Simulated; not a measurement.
# S2TiCr, PBE: a self-consistent calculation at fixed positions

Program: an electronic-structure code (development build), plane waves with its own PAW datasets. The cell is a known structure type with other elements put in, at an estimated volume. It was generated, and needn't be a real material.

## Input

Lengths are in Å, energies in eV and positions fractional. Keys for the starting density, mixing and convergence are left out.

```yaml
crystal:
  lattice:
    - [1.756866, 3.04298, 0.0]
    - [-1.756866, 3.04298, 0.0]
    - [0.0, -2.02865, 6.285432]
  atoms:
    - { symbol: S, position: [0.735, 0.735, 0.205] }
    - { symbol: S, position: [0.2579, 0.2579, 0.7737] }
    - { symbol: Ti, position: [0.8517, 0.8517, 0.5551], spin: 1, spin_axis: [1.0, 0.0, 0.0] }
    - { symbol: Cr, position: [0.0, 0.0, 0.0], spin: 3, spin_axis: [-0.5, 0.86602, 0.0] }
kpoints:
  mp_grid: { grid: [6, 6, 3], shift: [0.0, 0.0, 0.0] }
magnetization:
  noncollinear: true
  spin_orbit: false
scf:
  occupations: { method: methfessel_paxton, width: 0.0909 }
hamiltonian:
  pseudopotentials: { kind: paw }
  xc: pbe
basis:
  ecutwfc: 420
```

## Result

- Free energy: -7684.2889 eV per cell, -1921.0722 eV per atom (its zero depends on the PAW datasets)
- Energy extrapolated to zero smearing: -7684.2891 eV per cell
- Valence electrons: 38
- k-points at the start of the run: 34
- Spin: spinor wavefunctions
- Total spin moment of the cell: about (-1.6, 2.7, 0.0) μB

Electrons near each atom are the smooth valence density's integral over a sphere (radii in Å: S 1.32, Ti 1.40, Cr 1.40). The spheres may overlap, only waves up to 11 Å⁻¹ are summed, and the values aren't ionic charges. The spin moments are the program's own, under a smooth weight round each atom that overlaps its neighbours', so an atom can show some of a neighbour's spin and they needn't add up to the total.

| Atom | Electrons | Spin moment (x, y, z), μB |
|---|---|---|
| S 1 | 5.59 | -0.03, 0.05, 0.00 |
| S 2 | 5.60 | -0.03, 0.04, 0.00 |
| Ti 3 | 11.11 | -0.03, 0.05, 0.00 |
| Cr 4 | 13.45 | -1.40, 2.30, 0.00 |

Long-wave Fourier components of the smooth valence density, as its integral over the cell times exp(-iG·r), in electrons:

| h k l | d, Å | Re | Im |
|---|---|---|---|
| 0 0 1 | 6.285 | 4.83 | 3.66 |
| 0 0 2 | 3.143 | 10.3 | -5.54 |
| 1 0 0 | 3.004 | 13.4 | 5.90 |
| 0 1 0 | 3.004 | 13.4 | 5.90 |
| 1 1 -1 | 3.004 | 13.4 | -5.90 |
| 1 0 -1 | 2.896 | 2.28 | -6.60 |
| 0 1 -1 | 2.896 | 2.28 | -6.60 |
| 1 1 0 | 2.896 | 2.28 | 6.61 |
| 0 1 1 | 2.557 | 6.71 | -3.17 |
| 1 0 1 | 2.557 | 6.71 | -3.17 |
| 1 1 -2 | 2.557 | 6.70 | 3.17 |
| 0 1 -2 | 2.368 | 6.46 | 5.95 |
| 1 0 -2 | 2.368 | 6.46 | 5.95 |
| 1 1 1 | 2.368 | 6.46 | -5.95 |

This state isn't known to be the ground state.
